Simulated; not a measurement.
# SH2, PBE: a self-consistent calculation at fixed positions

Program: an electronic-structure code (development build), plane waves with its own PAW datasets. The system is an isolated atom, molecule or cluster in a periodic box.

## Input

Lengths are in Å, energies in eV and positions fractional. Keys for the starting density, mixing and convergence are left out.

```yaml
crystal:
  lattice:
    - [10.532139, 0.0, 0.0]
    - [0.0, 10.027237, 0.0]
    - [0.0, 0.0, 10.187442]
  atoms:
    - { symbol: S, position: [0.47797115, 0.553361406, 0.500985809] }
    - { symbol: H, position: [0.574772869, 0.481536805, 0.560385129] }
    - { symbol: H, position: [0.425227131, 0.446638594, 0.439614871] }
kpoints:
  mp_grid: { grid: [1, 1, 1], shift: [0.0, 0.0, 0.0] }
magnetization:
  spin_polarized: false
scf:
  occupations: { method: fermi_dirac }
  lower_state_search: "off"
hamiltonian:
  pseudopotentials: { kind: paw }
  xc: pbe
basis:
  ecutwfc: 420
```

## Result

- Free energy: -934.0694 eV per cell, -311.3565 eV per atom (its zero depends on the PAW datasets)
- Energy extrapolated to zero smearing: -934.0694 eV per cell
- Valence electrons: 8
- k-points at the start of the run: 1
- Spin: not polarised

Electrons near each atom are the smooth valence density's integral over a sphere (radii in Å: S 1.32, H 0.66). The spheres may overlap, only waves up to 11 Å⁻¹ are summed, and the values aren't ionic charges.

| Atom | Electrons |
|---|---|
| S 1 | 5.56 |
| H 2 | 0.71 |
| H 3 | 0.74 |

Long-wave Fourier components of the smooth valence density, as its integral over the cell times exp(-iG·r), in electrons:

| h k l | d, Å | Re | Im |
|---|---|---|---|
| 1 0 0 | 10.532 | -7.27 | -0.80 |
| 0 0 1 | 10.187 | -7.33 | 0.04 |
| 0 1 0 | 10.027 | -7.10 | 1.51 |
| 1 0 1 | 7.322 | 6.49 | 0.71 |
| 1 0 -1 | 7.322 | 6.84 | 0.76 |
| 1 1 0 | 7.262 | 6.61 | -0.73 |
| 1 -1 0 | 7.262 | 6.29 | 2.09 |
| 0 1 1 | 7.146 | 6.45 | -1.45 |
| 0 1 -1 | 7.146 | 6.55 | -1.35 |
| 1 1 1 | 5.913 | -5.85 | 0.80 |
| 1 1 -1 | 5.913 | -6.27 | 0.57 |
| 1 -1 1 | 5.913 | -5.64 | -1.97 |
| 1 -1 -1 | 5.913 | -5.90 | -1.90 |
| 2 0 0 | 5.266 | 5.45 | 1.27 |

This state isn't known to be the ground state.
